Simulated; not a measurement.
# Ba4I4F4, r2SCAN: a self-consistent calculation at fixed positions

Program: an electronic-structure code (development build), plane waves with its own PAW datasets. The cell is strained, with displaced atoms. It was generated, and needn't be a real material.

## Input

Lengths are in Å, energies in eV and positions fractional. Keys for the starting density, mixing and convergence are left out.

```yaml
crystal:
  lattice:
    - [4.722638, 0.119, -8.102812]
    - [0.010238, 4.704405, -0.063574]
    - [4.762711, -0.098523, 8.126236]
  atoms:
    - { symbol: Ba, position: [0.032888, 0.243634, 0.193374] }
    - { symbol: Ba, position: [0.543846, 0.256568, 0.713588] }
    - { symbol: Ba, position: [0.448703, 0.766019, 0.277249] }
    - { symbol: Ba, position: [0.954782, 0.74423, 0.788963] }
    - { symbol: I, position: [0.294661, 0.2454, 0.944232] }
    - { symbol: I, position: [0.807024, 0.244845, 0.453008] }
    - { symbol: I, position: [0.199656, 0.754687, 0.548512] }
    - { symbol: I, position: [0.700872, 0.743526, 0.053195] }
    - { symbol: F, position: [0.371896, 0.250932, 0.371184] }
    - { symbol: F, position: [0.875838, 0.251755, 0.869561] }
    - { symbol: F, position: [0.119488, 0.744052, 0.13152] }
    - { symbol: F, position: [0.623891, 0.749479, 0.629449] }
kpoints:
  mp_grid: { grid: [3, 4, 3], shift: [0.5, 0.5, 0.0] }
magnetization:
  spin_polarized: false
scf:
  occupations: { method: cold, width: 0.2738 }
  lower_state_search: "off"
hamiltonian:
  pseudopotentials: { kind: paw }
  xc: r2scan
basis:
  ecutwfc: 500
```

## Result

- Free energy: -57235.5562 eV per cell, -4769.6297 eV per atom (its zero depends on the PAW datasets)
- Energy extrapolated to zero smearing: -57235.5562 eV per cell
- Valence electrons: 136
- k-points at the start of the run: 18
- Spin: not polarised

Electrons near each atom are the smooth valence density's integral over a sphere (radii in Å: Ba 1.40, I 1.40, F 0.96). The spheres may overlap, only waves up to 11 Å⁻¹ are summed, and the values aren't ionic charges.

| Atom | Electrons |
|---|---|
| Ba 1 | 7.31 |
| Ba 2 | 7.30 |
| Ba 3 | 7.29 |
| Ba 4 | 7.31 |
| I 5 | 15.15 |
| I 6 | 15.14 |
| I 7 | 15.14 |
| I 8 | 15.15 |
| F 9 | 6.71 |
| F 10 | 6.73 |
| F 11 | 6.73 |
| F 12 | 6.72 |

Long-wave Fourier components of the smooth valence density, as the integral over the cell of the density times exp(-iG·r), in electrons:

| h k l | d, Å | Re | Im |
|---|---|---|---|
| 0 0 1 | 8.207 | 0.98 | 0.55 |
| 1 0 0 | 8.171 | 1.77 | -0.09 |
| 1 0 -1 | 8.112 | 6.38 | 0.49 |
| 1 0 1 | 4.743 | -0.90 | 0.05 |
| 1 0 -2 | 4.708 | 0.12 | 0.09 |
| 0 1 0 | 4.703 | 0.67 | -0.03 |
| 2 0 -1 | 4.688 | -0.45 | -0.80 |
| 1 1 -1 | 4.117 | -24.1 | -1.11 |
| 1 1 0 | 4.107 | -0.18 | -1.85 |
| 0 0 2 | 4.103 | 20.6 | -1.43 |
| 0 1 -1 | 4.098 | -2.39 | 0.52 |
| 2 0 0 | 4.085 | -22.5 | 1.37 |
| 0 1 1 | 4.063 | 0.23 | -0.86 |
| 2 0 -2 | 4.056 | -0.38 | 1.21 |

This state isn't known to be the ground state.
